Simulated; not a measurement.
# Cu2O4Rb2, PBE: a self-consistent calculation at fixed positions

Program: an electronic-structure code (development build), plane waves with its own PAW datasets. The cell is a slab in vacuum. It was generated, and needn't be a real material.

## Input

Lengths are in Å, energies in eV and positions fractional. Keys for the starting density, mixing and convergence are left out.

```yaml
crystal:
  lattice:
    - [4.744359, 0.0, 0.0]
    - [2.008804, -8.609956, 0.0]
    - [0.0, 0.0, 19.70148345]
  atoms:
    - { symbol: Cu, position: [0.923786, 0.085464, 0.46109985] }
    - { symbol: Cu, position: [0.800567, 0.328652, 0.55534958] }
    - { symbol: O, position: [0.811288, 0.337042, 0.45982353] }
    - { symbol: O, position: [0.041592, 0.89181, 0.43143959] }
    - { symbol: O, position: [0.947466, 0.104435, 0.55089623] }
    - { symbol: O, position: [0.666577, 0.573471, 0.56856041] }
    - { symbol: Rb, position: [0.53435, 0.910162, 0.53184854] }
    - { symbol: Rb, position: [0.202729, 0.560067, 0.47178556] }
  symmetry: { detect: false, time_reversal: true }
kpoints:
  mp_grid: { grid: [4, 2, 1], shift: [0.5, 0.0, 0.0] }
magnetization:
  spin_polarized: true
scf:
  occupations: { method: fermi_dirac, width: 0.0255 }
  lower_state_search: "off"
hamiltonian:
  pseudopotentials: { kind: paw }
  xc: pbe
efield:
  axis: 3
  dipole_correction: true
basis:
  ecutwfc: 420
```

## Result

- Free energy: -22047.7281 eV per cell, -2755.9660 eV per atom (its zero depends on the PAW datasets)
- Energy extrapolated to zero smearing: -22047.7281 eV per cell
- Valence electrons: 80
- k-points at the start of the run: 4
- Spin: collinear
- Total spin moment of the cell: about 0.0 μB

Electrons near each atom are the smooth valence density's integral over a sphere (radii in Å: Cu 1.40, O 0.95, Rb 1.40). The spheres may overlap, only waves up to 11 Å⁻¹ are summed, and the values aren't ionic charges. The spin moments are the program's own, from other spheres that don't overlap.

| Atom | Electrons | Spin moment, μB |
|---|---|---|
| Cu 1 | 19.18 | 0.01 |
| Cu 2 | 18.60 | -0.24 |
| O 3 | 5.45 | -0.18 |
| O 4 | 5.47 | -0.10 |
| O 5 | 5.57 | -0.05 |
| O 6 | 5.34 | 0.61 |
| Rb 7 | 7.47 | 0.00 |
| Rb 8 | 7.44 | 0.00 |

Long-wave Fourier components of the smooth valence density, as its integral over the cell times exp(-iG·r), in electrons:

| h k l | d, Å | Re | Im |
|---|---|---|---|
| 0 0 1 | 19.701 | -75.6 | 2.42 |
| 0 0 2 | 9.851 | 63.1 | -4.14 |
| 0 1 0 | 8.610 | 7.23 | -20.4 |
| 0 1 1 | 7.889 | -3.97 | 13.4 |
| 0 1 -1 | 7.889 | -10.3 | 25.6 |
| 0 0 3 | 6.567 | -45.1 | 4.63 |
| 0 1 2 | 6.483 | 1.22 | -5.89 |
| 0 1 -2 | 6.483 | 12.5 | -27.9 |
| 0 1 3 | 5.222 | 0.52 | -1.09 |
| 0 1 -3 | 5.222 | -13.2 | 26.6 |
| 0 0 4 | 4.925 | 24.7 | -3.68 |
| 1 0 0 | 4.620 | 25.4 | 28.8 |
| 1 1 0 | 4.522 | 36.2 | -18.1 |
| 1 0 1 | 4.498 | -30.7 | -32.5 |

This state isn't known to be the ground state.
